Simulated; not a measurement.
# Ca4H8, r2SCAN: a self-consistent calculation at fixed positions

Program: an electronic-structure code (development build), plane waves with its own PAW datasets. The cell is disordered. It was generated, and needn't be a real material.

## Input

Lengths are in Å, energies in eV and positions fractional. Keys for the starting density, mixing and convergence are left out.

```yaml
crystal:
  lattice:
    - [5.760329, -0.757379, -0.686868]
    - [-0.520309, 5.155641, -0.722905]
    - [0.199636, -0.014177, 5.724448]
  atoms:
    - { symbol: Ca, position: [0.639227, 0.746062, 0.238201] }
    - { symbol: Ca, position: [0.027428, 0.371997, 0.362309] }
    - { symbol: Ca, position: [0.065716, 0.807713, 0.870699] }
    - { symbol: Ca, position: [0.620333, 0.128112, 0.807693] }
    - { symbol: H, position: [0.398315, 0.042006, 0.144858] }
    - { symbol: H, position: [0.255065, 0.181293, 0.625415] }
    - { symbol: H, position: [0.559186, 0.401358, 0.517179] }
    - { symbol: H, position: [0.573577, 0.571223, 0.812449] }
    - { symbol: H, position: [0.342259, 0.536646, 0.917055] }
    - { symbol: H, position: [0.906022, 0.007473, 0.565001] }
    - { symbol: H, position: [0.098898, 0.306665, 0.796534] }
    - { symbol: H, position: [0.530855, 0.271569, 0.284781] }
kpoints:
  mp_grid: { grid: [3, 4, 3], shift: [0.0, 0.0, 0.0] }
magnetization:
  spin_polarized: false
scf:
  occupations: { method: tetrahedron }
  lower_state_search: "off"
hamiltonian:
  pseudopotentials: { kind: paw }
  xc: r2scan
basis:
  ecutwfc: 500
```

## Result

- Free energy: -7411.7402 eV per cell, -617.6450 eV per atom (its zero depends on the PAW datasets)
- Valence electrons: 48
- k-points at the start of the run: 19
- Spin: not polarised

Electrons near each atom are the smooth valence density's integral over a sphere (radii in Å: Ca 1.40, H 0.66). The spheres may overlap, only waves up to 11 Å⁻¹ are summed, and the values aren't ionic charges.

| Atom | Electrons |
|---|---|
| Ca 1 | 8.46 |
| Ca 2 | 8.36 |
| Ca 3 | 8.43 |
| Ca 4 | 8.42 |
| H 5 | 0.62 |
| H 6 | 0.60 |
| H 7 | 0.56 |
| H 8 | 0.57 |
| H 9 | 0.59 |
| H 10 | 0.64 |
| H 11 | 0.55 |
| H 12 | 0.54 |

Long-wave Fourier components of the smooth valence density, as the integral over the cell of the density times exp(-iG·r), in electrons:

| h k l | d, Å | Re | Im |
|---|---|---|---|
| 1 0 0 | 5.682 | 2.12 | 5.80 |
| 0 0 1 | 5.630 | 3.28 | 1.01 |
| 0 1 0 | 5.046 | 2.00 | 1.08 |
| 1 -1 0 | 4.279 | -3.02 | 2.38 |
| 1 0 -1 | 4.255 | -5.50 | -0.51 |
| 0 1 -1 | 4.111 | 2.23 | -0.91 |
| 1 0 1 | 3.784 | -0.24 | 0.25 |
| 1 -1 1 | 3.496 | 9.33 | -12.2 |
| 0 1 1 | 3.482 | 7.71 | 14.7 |
| 1 1 0 | 3.412 | -4.57 | 2.94 |
| 1 -1 -1 | 3.324 | -11.3 | -0.22 |
| 1 1 -1 | 3.186 | 18.6 | -4.76 |
| 2 0 0 | 2.841 | 9.02 | -15.9 |
| 0 0 2 | 2.815 | -10.4 | 12.8 |

This state isn't known to be the ground state.
